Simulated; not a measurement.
# Na4H8, r2SCAN: a self-consistent calculation at fixed positions

Program: an electronic-structure code (development build), plane waves with its own PAW datasets. The cell is a known structure type with other elements put in, at an estimated volume. It was generated, and needn't be a real material.

## Input

Lengths are in Å, energies in eV and positions fractional. Keys for the starting density, mixing and convergence are left out.

```yaml
crystal:
  lattice:
    - [5.811811, 0.0, 0.0]
    - [0.0, 3.506986, 0.0]
    - [0.0, 0.0, 6.652974]
  atoms:
    - { symbol: Na, position: [0.26043, 0.25, 0.39014] }
    - { symbol: Na, position: [0.23957, 0.75, 0.89014] }
    - { symbol: Na, position: [0.76043, 0.25, 0.10986] }
    - { symbol: Na, position: [0.73957, 0.75, 0.60986] }
    - { symbol: H, position: [0.138, 0.25, 0.072] }
    - { symbol: H, position: [0.362, 0.75, 0.572] }
    - { symbol: H, position: [0.638, 0.25, 0.428] }
    - { symbol: H, position: [0.862, 0.75, 0.928] }
    - { symbol: H, position: [0.029, 0.25, 0.672] }
    - { symbol: H, position: [0.471, 0.75, 0.172] }
    - { symbol: H, position: [0.529, 0.25, 0.828] }
    - { symbol: H, position: [0.971, 0.75, 0.328] }
kpoints:
  mp_grid: { grid: [3, 5, 3], shift: [0.5, 0.5, 0.5] }
magnetization:
  spin_polarized: false
scf:
  occupations: { method: fermi_dirac }
  lower_state_search: "off"
hamiltonian:
  pseudopotentials: { kind: paw }
  xc: r2scan
basis:
  ecutwfc: 500
```

## Result

- Free energy: -6074.7729 eV per cell, -506.2311 eV per atom (its zero depends on the PAW datasets)
- Energy extrapolated to zero smearing: -6074.6726 eV per cell
- Valence electrons: 44
- k-points at the start of the run: 12
- Spin: not polarised

Electrons near each atom are the smooth valence density's integral over a sphere (radii in Å: Na 1.40, H 0.66). The spheres may overlap, only waves up to 11 Å⁻¹ are summed, and the values aren't ionic charges.

| Atom | Electrons |
|---|---|
| Na 1 | 8.33 |
| Na 2 | 8.33 |
| Na 3 | 8.33 |
| Na 4 | 8.33 |
| H 5 | 0.55 |
| H 6 | 0.55 |
| H 7 | 0.55 |
| H 8 | 0.55 |
| H 9 | 0.53 |
| H 10 | 0.53 |
| H 11 | 0.53 |
| H 12 | 0.53 |

Long-wave Fourier components of the smooth valence density, as its integral over the cell times exp(-iG·r), in electrons:

| h k l | d, Å | Re | Im |
|---|---|---|---|
| 1 0 1 | 4.377 | 1.97 | 0.00 |
| 1 0 -1 | 4.377 | 1.97 | 0.00 |
| 0 0 2 | 3.326 | 5.48 | 0.00 |
| 0 1 1 | 3.102 | -16.0 | 0.00 |
| 0 1 -1 | 3.102 | 16.0 | 0.00 |
| 2 0 0 | 2.906 | -24.0 | 0.00 |
| 1 0 2 | 2.887 | 23.6 | 0.00 |
| 1 0 -2 | 2.887 | -23.6 | 0.00 |
| 1 1 1 | 2.737 | 18.2 | 0.00 |
| 1 1 -1 | 2.737 | 18.2 | 0.00 |
| 1 -1 1 | 2.737 | -18.2 | 0.00 |
| 1 -1 -1 | 2.737 | -18.2 | 0.00 |
| 2 0 1 | 2.663 | 1.77 | 0.00 |
| 2 0 -1 | 2.663 | -1.77 | 0.00 |

This state isn't known to be the ground state.
